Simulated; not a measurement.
# Ru2Si2Ho, r2SCAN +U: a self-consistent calculation at fixed positions

Program: an electronic-structure code (development build), plane waves with its own PAW datasets. The cell is strained, with displaced atoms. It was generated, and needn't be a real material.

## Input

Lengths are in Å, energies in eV and positions fractional. Keys for the starting density, mixing and convergence are left out.

```yaml
crystal:
  lattice:
    - [-0.18166, 4.226895, -0.060806]
    - [4.063429, -0.18166, -0.01826]
    - [1.961828, 2.092361, -5.078585]
  atoms:
    - { symbol: Ru, position: [0.749646, 0.259439, 0.500277], spin: 2.0 }
    - { symbol: Ru, position: [0.264581, 0.756673, 0.493951], spin: 2.0 }
    - { symbol: Si, position: [0.372049, 0.36357, 0.2596], spin: 0.0 }
    - { symbol: Si, position: [0.637034, 0.629159, 0.730657], spin: 0.0 }
    - { symbol: Ho, position: [0.006519, 0.014178, 0.991625], spin: 4.0 }
kpoints:
  mp_grid: { grid: [5, 5, 4], shift: [0.0, 0.0, 0.0] }
magnetization:
  spin_polarized: true
scf:
  occupations: { method: cold, width: 0.0655 }
hamiltonian:
  pseudopotentials: { kind: paw }
  xc: r2scan
  hubbard:
    projectors: all-electron-ortho-atomic
    sites: [{ species: Ho, l: f, u: 5.35, j: 0.91 }]
basis:
  ecutwfc: 500
```

## Result

- Free energy: -24396.9000 eV per cell, -4879.3800 eV per atom (its zero depends on the PAW datasets)
- Energy extrapolated to zero smearing: -24396.9001 eV per cell
- Valence electrons: 61
- k-points at the start of the run: 51
- Spin: collinear
- Total spin moment of the cell: about 4.1 μB

Electrons near each atom are the smooth valence density's integral over a sphere (radii in Å: Ru 1.40, Si 1.40, Ho 1.40). The spheres may overlap, only waves up to 11 Å⁻¹ are summed, and the values aren't ionic charges. The spin moments are the program's own, from other spheres that don't overlap.

| Atom | Electrons | Spin moment, μB |
|---|---|---|
| Ru 1 | 15.47 | -0.02 |
| Ru 2 | 15.47 | -0.02 |
| Si 3 | 3.87 | -0.01 |
| Si 4 | 3.92 | -0.01 |
| Ho 5 | 18.65 | 4.07 |

Eigenvalues of the Hubbard occupation matrices (spin up; spin down):

- Ho 5 4f: 1.00 1.00 1.00 1.00 1.00 1.00 1.00; 0.00 0.00 0.00 0.00 1.00 1.00 1.00

Long-wave Fourier components of the smooth valence density, as its integral over the cell times exp(-iG·r), in electrons:

| h k l | d, Å | Re | Im |
|---|---|---|---|
| 0 0 1 | 5.037 | -9.78 | 0.42 |
| 1 0 1 | 3.928 | 13.7 | 0.16 |
| 1 0 0 | 3.848 | 11.9 | -0.52 |
| 0 1 1 | 3.773 | 13.6 | -0.72 |
| 0 1 0 | 3.745 | 12.6 | -1.41 |
| 1 -1 0 | 3.058 | -3.92 | 0.40 |
| 1 1 1 | 2.800 | -3.69 | 0.48 |
| 1 0 2 | 2.664 | 13.3 | 0.82 |
| 1 -1 1 | 2.629 | 28.8 | 1.64 |
| 0 1 2 | 2.599 | 12.2 | 0.30 |
| 1 -1 -1 | 2.599 | 28.5 | -0.23 |
| 1 0 -1 | 2.590 | 14.0 | -1.25 |
| 0 1 -1 | 2.572 | 12.5 | -1.66 |
| 0 0 2 | 2.519 | 26.3 | 1.73 |

This state isn't known to be the ground state. An open f shell has many self-consistent states, and a run often ends in a higher one.
